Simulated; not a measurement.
# O6PtNa2H6Ir, r2SCAN: a self-consistent calculation at fixed positions

Program: an electronic-structure code (development build), plane waves with its own PAW datasets. The cell is a crystal's, with a point defect. It was generated, and needn't be a real material.

## Input

Lengths are in Å, energies in eV and positions fractional. Keys for the starting density, mixing and convergence are left out.

```yaml
crystal:
  lattice:
    - [3.113492, 5.378224, 0.020995]
    - [-3.100621, 5.370793, -0.017801]
    - [0.031637, 0.001504, 5.057267]
  atoms:
    - { symbol: O, position: [0.295006, 0.731211, 0.260968] }
    - { symbol: O, position: [0.982817, 0.286625, 0.251516] }
    - { symbol: O, position: [0.723659, 0.963816, 0.256263] }
    - { symbol: O, position: [0.701492, 0.269098, 0.746354] }
    - { symbol: O, position: [0.024482, 0.708952, 0.745299] }
    - { symbol: O, position: [0.278709, 0.021956, 0.743804] }
    - { symbol: Pt, position: [0.011156, 0.998304, 0.992888] }
    - { symbol: Na, position: [0.336216, 0.337429, 0.981305] }
    - { symbol: Na, position: [0.667985, 0.669626, 0.009377] }
    - { symbol: H, position: [0.343675, 0.814554, 0.411651] }
    - { symbol: H, position: [0.861072, 0.343717, 0.400518] }
    - { symbol: H, position: [0.797013, 0.841129, 0.398944] }
    - { symbol: H, position: [0.64813, 0.199071, 0.609022] }
    - { symbol: H, position: [0.142316, 0.660336, 0.60334] }
    - { symbol: H, position: [0.186238, 0.154915, 0.598704] }
    - { symbol: Ir, position: [0.019008, 0.531491, 0.463451] }
kpoints:
  mp_grid: { grid: [4, 4, 4], shift: [0.0, 0.0, 0.0] }
magnetization:
  spin_polarized: false
scf:
  occupations: { method: fermi_dirac, width: 0.0197 }
  lower_state_search: "off"
hamiltonian:
  pseudopotentials: { kind: paw }
  xc: r2scan
basis:
  ecutwfc: 500
```

## Result

- Free energy: -30961.5766 eV per cell, -1935.0985 eV per atom (its zero depends on the PAW datasets)
- Energy extrapolated to zero smearing: -30961.5682 eV per cell
- Valence electrons: 95
- k-points at the start of the run: 36
- Spin: not polarised

Electrons near each atom are the smooth valence density's integral over a sphere (radii in Å: O 0.95, Pt 1.40, Na 1.40, H 0.66, Ir 1.40). The spheres may overlap, only waves up to 11 Å⁻¹ are summed, and the values aren't ionic charges.

| Atom | Electrons |
|---|---|
| O 1 | 5.71 |
| O 2 | 5.88 |
| O 3 | 5.75 |
| O 4 | 5.79 |
| O 5 | 6.01 |
| O 6 | 5.72 |
| Pt 7 | 16.69 |
| Na 8 | 8.29 |
| Na 9 | 8.28 |
| H 10 | 0.87 |
| H 11 | 1.01 |
| H 12 | 1.11 |
| H 13 | 1.07 |
| H 14 | 1.26 |
| H 15 | 0.91 |
| Ir 16 | 16.76 |

Long-wave Fourier components of the smooth valence density, as its integral over the cell times exp(-iG·r), in electrons:

| h k l | d, Å | Re | Im |
|---|---|---|---|
| 1 0 0 | 5.385 | 27.4 | -2.87 |
| 1 1 0 | 5.375 | -0.10 | 3.73 |
| 0 1 0 | 5.374 | 0.61 | 3.54 |
| 0 0 1 | 5.057 | 11.8 | -1.98 |
| 1 0 1 | 3.707 | -3.55 | -1.64 |
| 0 1 -1 | 3.702 | 11.4 | -5.13 |
| 1 1 1 | 3.684 | 12.9 | -0.59 |
| 1 1 -1 | 3.682 | 18.8 | -7.52 |
| 1 0 -1 | 3.666 | -9.63 | 3.41 |
| 0 1 1 | 3.664 | 20.5 | 0.53 |
| 2 1 0 | 3.107 | 2.17 | 1.75 |
| 1 -1 0 | 3.107 | 1.56 | -1.57 |
| 1 2 0 | 3.101 | 19.7 | -6.98 |
| 2 0 0 | 2.693 | 3.82 | -3.79 |

This state isn't known to be the ground state.
